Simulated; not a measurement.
# Mo2Al2B2, a composed functional: a self-consistent calculation at fixed positions

Program: an electronic-structure code (development build), plane waves with its own PAW datasets. The cell is strained, with displaced atoms. It was generated, and needn't be a real material.

## Input

Lengths are in Å, energies in eV and positions fractional. Keys for the starting density, mixing and convergence are left out.

```yaml
crystal:
  lattice:
    - [3.251986, 0.030614, -0.023176]
    - [1.559371, -7.180259, -0.148592]
    - [0.022415, -0.06089, -3.095356]
  atoms:
    - { symbol: Mo, position: [0.415513, 0.176018, 0.80465] }
    - { symbol: Mo, position: [0.555442, 0.82924, 0.287861] }
    - { symbol: Al, position: [0.192682, 0.609292, 0.729125] }
    - { symbol: Al, position: [0.785665, 0.394214, 0.226689] }
    - { symbol: B, position: [0.996747, 0.065933, 0.242344] }
    - { symbol: B, position: [0.04301, 0.92635, 0.716932] }
kpoints:
  mp_grid: { grid: [6, 3, 6], shift: [0.0, 0.0, 0.0] }
magnetization:
  spin_polarized: false
scf:
  occupations: { method: fermi_dirac, width: 0.0529 }
  lower_state_search: "off"
hamiltonian:
  pseudopotentials: { kind: paw }
  xc: { exchange: r2scan, correlation: pbe }
basis:
  ecutwfc: 500
```

## Result

- Free energy: -11330.0320 eV per cell, -1888.3387 eV per atom (its zero depends on the PAW datasets)
- Energy extrapolated to zero smearing: -11330.0276 eV per cell
- Valence electrons: 40
- k-points at the start of the run: 56
- Spin: not polarised

Electrons near each atom are the smooth valence density's integral over a sphere (radii in Å: Mo 1.40, Al 1.40, B 1.15). The spheres may overlap, only waves up to 11 Å⁻¹ are summed, and the values aren't ionic charges.

| Atom | Electrons |
|---|---|
| Mo 1 | 12.92 |
| Mo 2 | 13.01 |
| Al 3 | 2.42 |
| Al 4 | 2.38 |
| B 5 | 3.31 |
| B 6 | 3.29 |

Long-wave Fourier components of the smooth valence density, as the integral over the cell of the density times exp(-iG·r), in electrons:

| h k l | d, Å | Re | Im |
|---|---|---|---|
| 0 1 0 | 7.191 | 12.7 | -0.04 |
| 0 2 0 | 3.595 | -7.84 | 0.45 |
| 1 0 0 | 3.184 | -11.5 | -1.76 |
| 1 1 0 | 3.158 | -9.60 | -1.28 |
| 0 0 1 | 3.093 | 0.57 | -0.28 |
| 0 1 1 | 2.883 | 11.0 | -4.47 |
| 0 1 -1 | 2.802 | -10.5 | -3.59 |
| 1 -1 0 | 2.715 | 0.90 | -0.41 |
| 1 2 0 | 2.667 | 3.54 | -0.03 |
| 0 3 0 | 2.397 | -10.9 | 0.59 |
| 0 2 1 | 2.391 | 7.28 | -3.20 |
| 0 2 -1 | 2.301 | -7.73 | -2.46 |
| 1 1 1 | 2.236 | -7.14 | 1.45 |
| 1 0 1 | 2.225 | 3.81 | -0.75 |

This state isn't known to be the ground state.
